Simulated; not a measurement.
# Au2Pb6, a composed functional: a self-consistent calculation at fixed positions

Program: an electronic-structure code (development build), plane waves with its own PAW datasets. The cell is a known structure type with other elements put in, at an estimated volume. It was generated, and needn't be a real material.

## Input

Lengths are in Å, energies in eV and positions fractional. Keys for the starting density, mixing and convergence are left out.

```yaml
crystal:
  lattice:
    - [6.473333, 0.0, 0.0]
    - [0.0, 6.473333, 0.0]
    - [0.0, 0.0, 6.473333]
  atoms:
    - { symbol: Au, position: [0.0, 0.0, 0.0] }
    - { symbol: Au, position: [0.5, 0.5, 0.5] }
    - { symbol: Pb, position: [0.25, 0.0, 0.5] }
    - { symbol: Pb, position: [0.5, 0.75, 0.0] }
    - { symbol: Pb, position: [0.75, 0.0, 0.5] }
    - { symbol: Pb, position: [0.5, 0.25, 0.0] }
    - { symbol: Pb, position: [0.0, 0.5, 0.75] }
    - { symbol: Pb, position: [0.0, 0.5, 0.25] }
kpoints:
  mp_grid: { grid: [2, 2, 2], shift: [0, 0, 0] }
magnetization:
  spin_polarized: false
scf:
  occupations: { method: fermi_dirac }
hamiltonian:
  pseudopotentials: { kind: paw }
  xc:
    exchange: pbe
    correlation: pbe
    exx: { coeff: 0.413, omega: 0.216 }
basis:
  ecutwfc: 420
```

## Result

The hybrid ran on the mesh above. Its free energy and density were then corrected to a 3×3×3 mesh, by adding the change that a PBE run showed between the two meshes.

- Free energy: -97780.6406 eV per cell, -12222.5801 eV per atom (its zero depends on the PAW datasets)
- Valence electrons: 122
- k-points at the start of the run: 4
- Spin: not polarised

Electrons near each atom are the smooth valence density's integral over a sphere (radii in Å: Au 1.40, Pb 1.40). The spheres may overlap, only waves up to 11 Å⁻¹ are summed, and the values aren't ionic charges.

| Atom | Electrons |
|---|---|
| Au 1 | 17.65 |
| Au 2 | 17.65 |
| Pb 3 | 11.84 |
| Pb 4 | 11.84 |
| Pb 5 | 11.84 |
| Pb 6 | 11.84 |
| Pb 7 | 11.84 |
| Pb 8 | 11.84 |

Long-wave Fourier components of the smooth valence density, as its integral over the cell times exp(-iG·r), in electrons:

| h k l | d, Å | Re | Im |
|---|---|---|---|
| 0 1 1 | 4.577 | 10.1 | 0.00 |
| 0 1 -1 | 4.577 | 10.1 | 0.00 |
| 1 0 1 | 4.577 | 10.1 | 0.00 |
| 1 0 -1 | 4.577 | 10.1 | 0.00 |
| 1 1 0 | 4.577 | 10.1 | 0.00 |
| 1 -1 0 | 4.577 | 10.1 | 0.00 |
| 0 0 2 | 3.237 | 41.2 | 0.00 |
| 0 2 0 | 3.237 | 41.2 | 0.00 |
| 2 0 0 | 3.237 | 41.2 | 0.00 |
| 0 1 2 | 2.895 | 28.7 | 0.00 |
| 0 1 -2 | 2.895 | 28.7 | 0.00 |
| 0 2 1 | 2.895 | -28.7 | 0.00 |
| 0 2 -1 | 2.895 | -28.7 | 0.00 |
| 1 0 2 | 2.895 | -28.7 | 0.00 |

This state isn't known to be the ground state.
